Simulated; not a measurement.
# N6Na4K2B2, a composed functional: a self-consistent calculation at fixed positions

Program: an electronic-structure code (development build), plane waves with its own PAW datasets. The cell is a known structure type with other elements put in, at an estimated volume, with no exact symmetry. It was generated, and needn't be a real material.

## Input

Lengths are in Å, energies in eV and positions fractional. Keys for the starting density, mixing and convergence are left out.

```yaml
crystal:
  lattice:
    - [5.75188373, 0.19042009, -0.08870963]
    - [0.17664035, 5.75966599, 0.01265299]
    - [-0.08179053, 0.01257668, 5.31907791]
  atoms:
    - { symbol: "N", position: [0.248233, 0.745177, 0.024669] }
    - { symbol: "N", position: [0.760087, 0.261678, 0.964091] }
    - { symbol: Na, position: [0.484448, 0.74935, 0.369615] }
    - { symbol: Na, position: [0.029943, 0.735124, 0.383389] }
    - { symbol: Na, position: [0.98279, 0.260184, 0.629809] }
    - { symbol: Na, position: [0.512179, 0.257029, 0.650254] }
    - { symbol: "N", position: [0.238129, 0.982128, 0.644799] }
    - { symbol: "N", position: [0.262927, 0.541393, 0.656642] }
    - { symbol: "N", position: [0.767835, 0.043132, 0.345163] }
    - { symbol: "N", position: [0.750084, 0.467287, 0.345736] }
    - { symbol: K, position: [0.767637, 0.737224, 0.931012] }
    - { symbol: K, position: [0.248407, 0.25066, 0.098309] }
    - { symbol: B, position: [0.254598, 0.738893, 0.777895] }
    - { symbol: B, position: [0.741224, 0.231728, 0.209119] }
kpoints:
  mp_grid: { grid: [3, 3, 4], shift: [0.5, 0.0, 0.5] }
magnetization:
  spin_polarized: false
scf:
  occupations: { method: gaussian, width: 0.2471 }
  lower_state_search: "off"
hamiltonian:
  pseudopotentials: { kind: paw }
  xc: { exchange: slater, correlation: vwn5 }
basis:
  ecutwfc: 420
```

## Result

- Free energy: -11399.9021 eV per cell, -814.2787 eV per atom (its zero depends on the PAW datasets)
- Energy extrapolated to zero smearing: -11399.7402 eV per cell
- Valence electrons: 90
- k-points at the start of the run: 18
- Spin: not polarised

Electrons near each atom are the smooth valence density's integral over a sphere (radii in Å: N 1.02, Na 1.40, K 1.40, B 1.15). The spheres may overlap, only waves up to 11 Å⁻¹ are summed, and the values aren't ionic charges.

| Atom | Electrons |
|---|---|
| N 1 | 4.94 |
| N 2 | 4.95 |
| Na 3 | 8.72 |
| Na 4 | 8.79 |
| Na 5 | 8.85 |
| Na 6 | 8.80 |
| N 7 | 4.71 |
| N 8 | 5.03 |
| N 9 | 4.98 |
| N 10 | 4.72 |
| K 11 | 7.91 |
| K 12 | 7.90 |
| B 13 | 5.22 |
| B 14 | 5.24 |

Long-wave Fourier components of the smooth valence density, as its integral over the cell times exp(-iG·r), in electrons:

| h k l | d, Å | Re | Im |
|---|---|---|---|
| 0 1 0 | 5.751 | -2.60 | -0.50 |
| 1 0 0 | 5.741 | 1.42 | -0.90 |
| 0 0 1 | 5.317 | -9.73 | 0.21 |
| 1 1 0 | 4.199 | 6.73 | -0.21 |
| 1 0 -1 | 3.963 | -7.20 | 1.63 |
| 1 -1 0 | 3.939 | -6.09 | -0.56 |
| 0 1 1 | 3.916 | 10.7 | -1.20 |
| 0 1 -1 | 3.892 | -10.9 | 0.36 |
| 1 0 1 | 3.842 | 6.23 | 1.25 |
| 1 1 -1 | 3.325 | -4.58 | -0.45 |
| 1 1 1 | 3.267 | -6.32 | 1.41 |
| 1 -1 -1 | 3.204 | 3.72 | -0.96 |
| 1 -1 1 | 3.127 | 6.76 | -0.98 |
| 0 2 0 | 2.875 | -32.7 | -2.12 |

This state isn't known to be the ground state.
